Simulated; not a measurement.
# Bi2O4Br2Sr2, Hartree-Fock: a self-consistent calculation at fixed positions

Program: an electronic-structure code (development build), plane waves with its own PAW datasets. The cell matches entry 1533333 of the Crystallography Open Database, at 1.026 times its volume per atom.

## Input

Lengths are in Å, energies in eV and positions fractional. Keys for the starting density, mixing and convergence are left out.

```yaml
crystal:
  lattice:
    - [5.816743, 0.0, 0.0]
    - [2.908371, -6.466936, 0.0]
    - [0.0, 0.0, -5.694107]
  atoms:
    - { symbol: Bi, position: [0.0796, 0.8408, 0.75] }
    - { symbol: Bi, position: [0.9204, 0.1592, 0.25] }
    - { symbol: O, position: [0.247, 0.0, 0.0] }
    - { symbol: O, position: [0.753, 0.0, 0.5] }
    - { symbol: O, position: [0.753, 0.0, 0.0] }
    - { symbol: O, position: [0.247, 0.0, 0.5] }
    - { symbol: Br, position: [0.7456, 0.5088, 0.75] }
    - { symbol: Br, position: [0.2544, 0.4912, 0.25] }
    - { symbol: Sr, position: [0.3943, 0.2114, 0.75] }
    - { symbol: Sr, position: [0.6057, 0.7886, 0.25] }
kpoints:
  mp_grid: { grid: [2, 2, 2], shift: [0, 0, 0] }
magnetization:
  spin_polarized: false
scf:
  occupations: { method: methfessel_paxton, width: 0.1484 }
hamiltonian:
  pseudopotentials: { kind: paw }
  xc: hf
basis:
  ecutwfc: 420
```

## Result

The hybrid ran on the mesh above. Its free energy and density were then corrected to a 4×3×3 mesh, by adding the change that a PBE run showed between the two meshes.

- Free energy: -39260.3687 eV per cell, -3926.0369 eV per atom (its zero depends on the PAW datasets)
- Valence electrons: 88
- k-points at the start of the run: 6
- Spin: not polarised

Electrons near each atom are the smooth valence density's integral over a sphere (radii in Å: Bi 1.40, O 0.95, Br 1.40, Sr 1.40). The spheres may overlap, only waves up to 11 Å⁻¹ are summed, and the values aren't ionic charges.

| Atom | Electrons |
|---|---|
| Bi 1 | 12.52 |
| Bi 2 | 12.52 |
| O 3 | 5.79 |
| O 4 | 5.79 |
| O 5 | 5.79 |
| O 6 | 5.79 |
| Br 7 | 6.18 |
| Br 8 | 6.18 |
| Sr 9 | 8.01 |
| Sr 10 | 8.01 |

Long-wave Fourier components of the smooth valence density, as the integral over the cell of the density times exp(-iG·r), in electrons:

| h k l | d, Å | Re | Im |
|---|---|---|---|
| 0 1 0 | 6.467 | 28.9 | 0.00 |
| 1 0 0 | 5.305 | 8.80 | 0.00 |
| 1 1 0 | 5.305 | 8.80 | 0.00 |
| 0 1 1 | 4.274 | -5.51 | 0.00 |
| 0 1 -1 | 4.274 | 5.51 | 0.00 |
| 1 0 1 | 3.881 | 8.25 | 0.00 |
| 1 0 -1 | 3.881 | -8.25 | 0.00 |
| 1 1 1 | 3.881 | -8.25 | 0.00 |
| 1 1 -1 | 3.881 | 8.25 | 0.00 |
| 1 2 0 | 3.464 | 6.31 | 0.00 |
| 1 -1 0 | 3.464 | 6.31 | 0.00 |
| 0 2 0 | 3.233 | 9.87 | 0.00 |
| 1 2 1 | 2.959 | -29.4 | 0.00 |
| 1 2 -1 | 2.959 | 29.4 | 0.00 |

This state isn't known to be the ground state.
